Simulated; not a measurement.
# NiC2N2S2, PBE with spin-orbit coupling: a self-consistent calculation at fixed positions

Program: an electronic-structure code (development build), plane waves with its own PAW datasets. The cell is a known structure type with other elements put in, then strained and with its atoms displaced. It was generated, and needn't be a real material.

## Input

Lengths are in Å, energies in eV and positions fractional. Keys for the starting density, mixing and convergence are left out.

```yaml
crystal:
  lattice:
    - [0.040174, 3.737908, -0.075854]
    - [5.286613, -1.811893, 0.0228]
    - [1.614804, 0.13793, -5.883933]
  atoms:
    - { symbol: Ni, position: [0.990743, 0.988796, 0.003494], spin: 2, spin_axis: [0.26459, 0.0226, -0.9641] }
    - { symbol: C, position: [0.757245, 0.519079, 0.77978] }
    - { symbol: C, position: [0.242427, 0.486493, 0.227685] }
    - { symbol: "N", position: [0.85986, 0.719019, 0.818167] }
    - { symbol: "N", position: [0.140621, 0.278769, 0.178264] }
    - { symbol: S, position: [0.612182, 0.223914, 0.732528] }
    - { symbol: S, position: [0.392751, 0.78198, 0.265033] }
kpoints:
  mp_grid: { grid: [5, 4, 3], shift: [0.0, 0.5, 0.5] }
magnetization:
  noncollinear: true
  spin_orbit: true
scf:
  occupations: { method: fermi_dirac }
hamiltonian:
  pseudopotentials: { kind: paw_fr }
  xc: pbe
basis:
  ecutwfc: 420
```

## Result

- Free energy: -8912.0757 eV per cell, -1273.1537 eV per atom (its zero depends on the PAW datasets)
- Energy extrapolated to zero smearing: -8912.0714 eV per cell
- Valence electrons: 48
- k-points at the start of the run: 60
- Spin: spinor wavefunctions
- Total spin moment of the cell: about (1.6, 0.0, -1.2) μB

Electrons near each atom are the smooth valence density's integral over a sphere (radii in Å: Ni 1.38, C 1.06, N 1.02, S 1.32). The spheres may overlap, only waves up to 11 Å⁻¹ are summed, and the values aren't ionic charges. The spin moments are the program's own, under a smooth weight round each atom that overlaps its neighbours', so an atom can show some of a neighbour's spin and they needn't add up to the total.

| Atom | Electrons | Spin moment (x, y, z), μB |
|---|---|---|
| Ni 1 | 17.36 | 1.08, -0.01, -0.80 |
| C 2 | 4.91 | 0.04, 0.00, -0.03 |
| C 3 | 4.66 | 0.04, 0.00, -0.03 |
| N 4 | 5.38 | 0.10, 0.00, -0.08 |
| N 5 | 5.19 | 0.11, 0.00, -0.09 |
| S 6 | 5.59 | 0.12, 0.00, -0.09 |
| S 7 | 5.65 | 0.11, 0.00, -0.08 |

Long-wave Fourier components of the smooth valence density, as its integral over the cell times exp(-iG·r), in electrons:

| h k l | d, Å | Re | Im |
|---|---|---|---|
| 0 0 1 | 5.876 | 20.4 | -0.34 |
| 0 1 0 | 5.113 | 9.63 | 1.18 |
| 0 1 1 | 4.497 | 13.7 | 0.60 |
| 1 0 0 | 3.519 | 14.5 | 0.93 |
| 1 -1 0 | 3.497 | 14.6 | -0.24 |
| 0 1 -1 | 3.430 | 13.6 | 1.48 |
| 1 0 1 | 3.209 | 3.04 | 0.62 |
| 1 -1 -1 | 3.078 | 3.28 | 0.00 |
| 0 0 2 | 2.938 | 0.32 | -0.55 |
| 1 -1 1 | 2.937 | 27.5 | -0.41 |
| 0 1 2 | 2.904 | 11.2 | -0.02 |
| 1 0 -1 | 2.860 | 26.8 | 0.99 |
| 0 2 1 | 2.613 | 15.4 | 1.34 |
| 0 2 0 | 2.557 | 6.73 | 1.66 |

This state isn't known to be the ground state.
